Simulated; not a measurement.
# Lu2I2, r2SCAN: a self-consistent calculation at fixed positions

Program: an electronic-structure code (development build), plane waves with its own PAW datasets. The cell is a known structure type with other elements put in, then strained and with its atoms displaced. It was generated, and needn't be a real material.

## Input

Lengths are in Å, energies in eV and positions fractional. Keys for the starting density, mixing and convergence are left out.

```yaml
crystal:
  lattice:
    - [4.17774, -0.013392, 0.034259]
    - [-2.100467, 3.46878, -0.056083]
    - [-2.001228, 1.04058, 10.489394]
  atoms:
    - { symbol: Lu, position: [0.235961, 0.771461, 0.621691] }
    - { symbol: Lu, position: [0.729262, 0.160196, 0.361137] }
    - { symbol: I, position: [0.377966, 0.57238, 0.186371] }
    - { symbol: I, position: [0.640588, 0.480122, 0.795996] }
kpoints:
  mp_grid: { grid: [5, 5, 2], shift: [0.0, 0.0, 0.5] }
magnetization:
  spin_polarized: false
scf:
  occupations: { method: fermi_dirac }
  lower_state_search: "off"
hamiltonian:
  pseudopotentials: { kind: paw }
  xc: r2scan
basis:
  ecutwfc: 500
```

## Result

- Free energy: -44546.7014 eV per cell, -11136.6753 eV per atom (its zero depends on the PAW datasets)
- Energy extrapolated to zero smearing: -44546.6295 eV per cell
- Valence electrons: 84
- k-points at the start of the run: 25
- Spin: not polarised

Electrons near each atom are the smooth valence density's integral over a sphere (radii in Å: Lu 1.40, I 1.40). The spheres may overlap, only waves up to 11 Å⁻¹ are summed, and the values aren't ionic charges.

| Atom | Electrons |
|---|---|
| Lu 1 | 22.74 |
| Lu 2 | 22.73 |
| I 3 | 15.19 |
| I 4 | 15.20 |

Long-wave Fourier components of the smooth valence density, as its integral over the cell times exp(-iG·r), in electrons:

| h k l | d, Å | Re | Im |
|---|---|---|---|
| 0 0 1 | 10.516 | -21.9 | -1.17 |
| 0 0 2 | 5.258 | -24.1 | -2.67 |
| 1 -1 -1 | 3.553 | -0.82 | -3.28 |
| 1 0 0 | 3.545 | -16.4 | 0.83 |
| 1 -1 0 | 3.517 | -25.0 | 4.80 |
| 0 0 3 | 3.506 | 8.85 | 1.36 |
| 1 0 -1 | 3.477 | -16.0 | -2.65 |
| 0 1 0 | 3.449 | -8.99 | 6.27 |
| 0 1 1 | 3.365 | -33.5 | -8.79 |
| 1 0 1 | 3.253 | 6.30 | 4.39 |
| 1 -1 -2 | 3.233 | -6.27 | -2.83 |
| 0 1 -1 | 3.196 | 3.46 | 5.34 |
| 1 -1 1 | 3.154 | 51.7 | 1.80 |
| 1 0 -2 | 3.101 | 55.1 | -3.43 |

This state isn't known to be the ground state.
